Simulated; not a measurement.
# F4YClAl2, PBE: a self-consistent calculation at fixed positions

Program: an electronic-structure code (development build), plane waves with its own PAW datasets. The cell is a known structure type with other elements put in, then strained and with its atoms displaced. It was generated, and needn't be a real material.

## Input

Lengths are in Å, energies in eV and positions fractional. Keys for the starting density, mixing and convergence are left out.

```yaml
crystal:
  lattice:
    - [3.773353, 0.013801, -0.002485]
    - [0.013801, 3.438804, 0.053847]
    - [-0.005735, 0.124291, 8.485874]
  atoms:
    - { symbol: F, position: [0.514199, 0.985922, 0.837533] }
    - { symbol: F, position: [0.99923, 0.428536, 0.818523] }
    - { symbol: F, position: [0.477949, 0.973858, 0.155801] }
    - { symbol: F, position: [0.041336, 0.505925, 0.157149] }
    - { symbol: "Y", position: [0.046862, 0.017607, 0.992298] }
    - { symbol: Cl, position: [0.958654, 0.997047, 0.500909] }
    - { symbol: Al, position: [0.477902, 0.528252, 0.731336] }
    - { symbol: Al, position: [0.484788, 0.481495, 0.270878] }
kpoints:
  mp_grid: { grid: [5, 5, 2], shift: [0.5, 0.0, 0.0] }
magnetization:
  spin_polarized: false
scf:
  occupations: { method: gaussian, width: 0.0132 }
  lower_state_search: "off"
hamiltonian:
  pseudopotentials: { kind: paw }
  xc: pbe
basis:
  ecutwfc: 420
```

## Result

- Free energy: -9239.3669 eV per cell, -1154.9209 eV per atom (its zero depends on the PAW datasets)
- Energy extrapolated to zero smearing: -9239.3666 eV per cell
- Valence electrons: 52
- k-points at the start of the run: 26
- Spin: not polarised

Electrons near each atom are the smooth valence density's integral over a sphere (radii in Å: F 0.96, Y 1.40, Cl 1.28, Al 1.40). The spheres may overlap, only waves up to 11 Å⁻¹ are summed, and the values aren't ionic charges.

| Atom | Electrons |
|---|---|
| F 1 | 6.84 |
| F 2 | 6.83 |
| F 3 | 6.83 |
| F 4 | 6.82 |
| Y 5 | 9.32 |
| Cl 6 | 6.13 |
| Al 7 | 2.51 |
| Al 8 | 2.38 |

Long-wave Fourier components of the smooth valence density, as its integral over the cell times exp(-iG·r), in electrons:

| h k l | d, Å | Re | Im |
|---|---|---|---|
| 0 0 1 | 8.483 | 16.4 | 1.14 |
| 0 0 2 | 4.241 | -1.34 | -0.51 |
| 1 0 0 | 3.773 | 8.56 | -2.75 |
| 1 0 -1 | 3.450 | 3.44 | -4.57 |
| 1 0 1 | 3.446 | -0.98 | -3.08 |
| 0 1 0 | 3.438 | 8.95 | -1.44 |
| 0 1 1 | 3.220 | 5.29 | -0.28 |
| 0 1 -1 | 3.153 | 0.08 | -1.38 |
| 0 0 3 | 2.828 | -18.4 | -2.22 |
| 1 0 -2 | 2.821 | 9.54 | 0.16 |
| 1 0 2 | 2.817 | 5.05 | -0.16 |
| 0 1 2 | 2.711 | 11.2 | 1.85 |
| 0 1 -2 | 2.632 | 6.11 | -0.99 |
| 1 1 0 | 2.551 | -11.9 | -3.16 |

This state isn't known to be the ground state.
